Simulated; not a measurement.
# Hg4In8S16, a composed functional: a self-consistent calculation at fixed positions

Program: an electronic-structure code (development build), plane waves with its own PAW datasets. The cell is strained, with displaced atoms. It was generated, and needn't be a real material.

## Input

Lengths are in Å, energies in eV and positions fractional. Keys for the starting density, mixing and convergence are left out.

```yaml
crystal:
  lattice:
    - [-5.556054, -0.000111, 5.555531]
    - [5.555725, 0.000199, 5.555201]
    - [0.000311, 11.112068, 8.8e-05]
  atoms:
    - { symbol: Hg, position: [0.046172, 0.019383, 0.990538] }
    - { symbol: Hg, position: [0.502597, 0.509332, 0.517974] }
    - { symbol: Hg, position: [0.953057, 0.506447, 0.251658] }
    - { symbol: Hg, position: [0.510206, 0.994031, 0.758248] }
    - { symbol: In, position: [0.001348, 0.271957, 0.604901] }
    - { symbol: In, position: [0.471954, 0.715517, 0.123728] }
    - { symbol: In, position: [0.238411, 0.493868, 0.893546] }
    - { symbol: In, position: [0.756373, 0.971763, 0.381467] }
    - { symbol: In, position: [0.286133, 0.999323, 0.376855] }
    - { symbol: In, position: [0.736389, 0.490753, 0.895454] }
    - { symbol: In, position: [0.999619, 0.72043, 0.617639] }
    - { symbol: In, position: [0.518129, 0.233239, 0.132359] }
    - { symbol: S, position: [0.016103, 0.775026, 0.377751] }
    - { symbol: S, position: [0.533751, 0.255091, 0.876316] }
    - { symbol: S, position: [0.260477, 0.004776, 0.134693] }
    - { symbol: S, position: [0.775552, 0.495904, 0.632589] }
    - { symbol: S, position: [0.304265, 0.48522, 0.121581] }
    - { symbol: S, position: [0.805089, 0.999787, 0.619753] }
    - { symbol: S, position: [0.009948, 0.275313, 0.866564] }
    - { symbol: S, position: [0.495096, 0.7779, 0.340763] }
    - { symbol: S, position: [0.218279, 0.002356, 0.617443] }
    - { symbol: S, position: [0.728862, 0.511631, 0.129337] }
    - { symbol: S, position: [0.022254, 0.751111, 0.865816] }
    - { symbol: S, position: [0.516048, 0.222022, 0.329283] }
    - { symbol: S, position: [0.013748, 0.207759, 0.398096] }
    - { symbol: S, position: [0.493967, 0.715164, 0.870972] }
    - { symbol: S, position: [0.203562, 0.519328, 0.637997] }
    - { symbol: S, position: [0.741909, 0.974616, 0.136742] }
kpoints:
  mp_grid: { grid: [3, 3, 2], shift: [0.0, 0.0, 0.5] }
magnetization:
  spin_polarized: false
scf:
  occupations: { method: fermi_dirac, width: 0.037 }
  lower_state_search: "off"
hamiltonian:
  pseudopotentials: { kind: paw }
  xc: { exchange: slater, correlation: vwn5 }
basis:
  ecutwfc: 420
```

## Result

- Free energy: -111677.9600 eV per cell, -3988.4986 eV per atom (its zero depends on the PAW datasets)
- Energy extrapolated to zero smearing: -111677.9599 eV per cell
- Valence electrons: 280
- k-points at the start of the run: 9
- Spin: not polarised

Electrons near each atom are the smooth valence density's integral over a sphere (radii in Å: Hg 1.40, In 1.40, S 1.32). The spheres may overlap, only waves up to 11 Å⁻¹ are summed, and the values aren't ionic charges.

| Atom | Electrons |
|---|---|
| Hg 1 | 18.67 |
| Hg 2 | 18.43 |
| Hg 3 | 18.61 |
| Hg 4 | 18.53 |
| In 5 | 11.56 |
| In 6 | 11.61 |
| In 7 | 11.39 |
| In 8 | 11.39 |
| In 9 | 11.45 |
| In 10 | 11.38 |
| In 11 | 11.59 |
| In 12 | 11.62 |
| S 13 | 5.26 |
| S 14 | 5.29 |
| S 15 | 5.34 |
| S 16 | 5.31 |
| S 17 | 5.41 |
| S 18 | 5.20 |
| S 19 | 5.28 |
| S 20 | 5.35 |
| S 21 | 5.16 |
| S 22 | 5.48 |
| S 23 | 5.20 |
| S 24 | 5.43 |
| S 25 | 5.29 |
| S 26 | 5.24 |
| S 27 | 5.38 |
| S 28 | 5.14 |

Long-wave Fourier components of the smooth valence density, as the integral over the cell of the density times exp(-iG·r), in electrons:

| h k l | d, Å | Re | Im |
|---|---|---|---|
| 0 0 1 | 11.112 | 1.46 | -1.34 |
| 1 0 0 | 7.857 | -1.34 | 0.48 |
| 0 1 0 | 7.857 | -3.13 | 2.05 |
| 1 0 -1 | 6.415 | -10.2 | -9.81 |
| 1 0 1 | 6.415 | -1.55 | -1.53 |
| 0 1 1 | 6.415 | 0.57 | -6.07 |
| 0 1 -1 | 6.415 | -1.91 | -3.11 |
| 0 0 2 | 5.556 | 2.64 | -1.19 |
| 1 -1 0 | 5.556 | -2.94 | -6.72 |
| 1 1 0 | 5.555 | 0.29 | -11.3 |
| 1 -1 -1 | 4.970 | 9.26 | -2.70 |
| 1 -1 1 | 4.969 | -6.36 | -4.95 |
| 1 1 1 | 4.969 | 2.51 | -2.26 |
| 1 1 -1 | 4.969 | 9.57 | -5.24 |

This state isn't known to be the ground state.
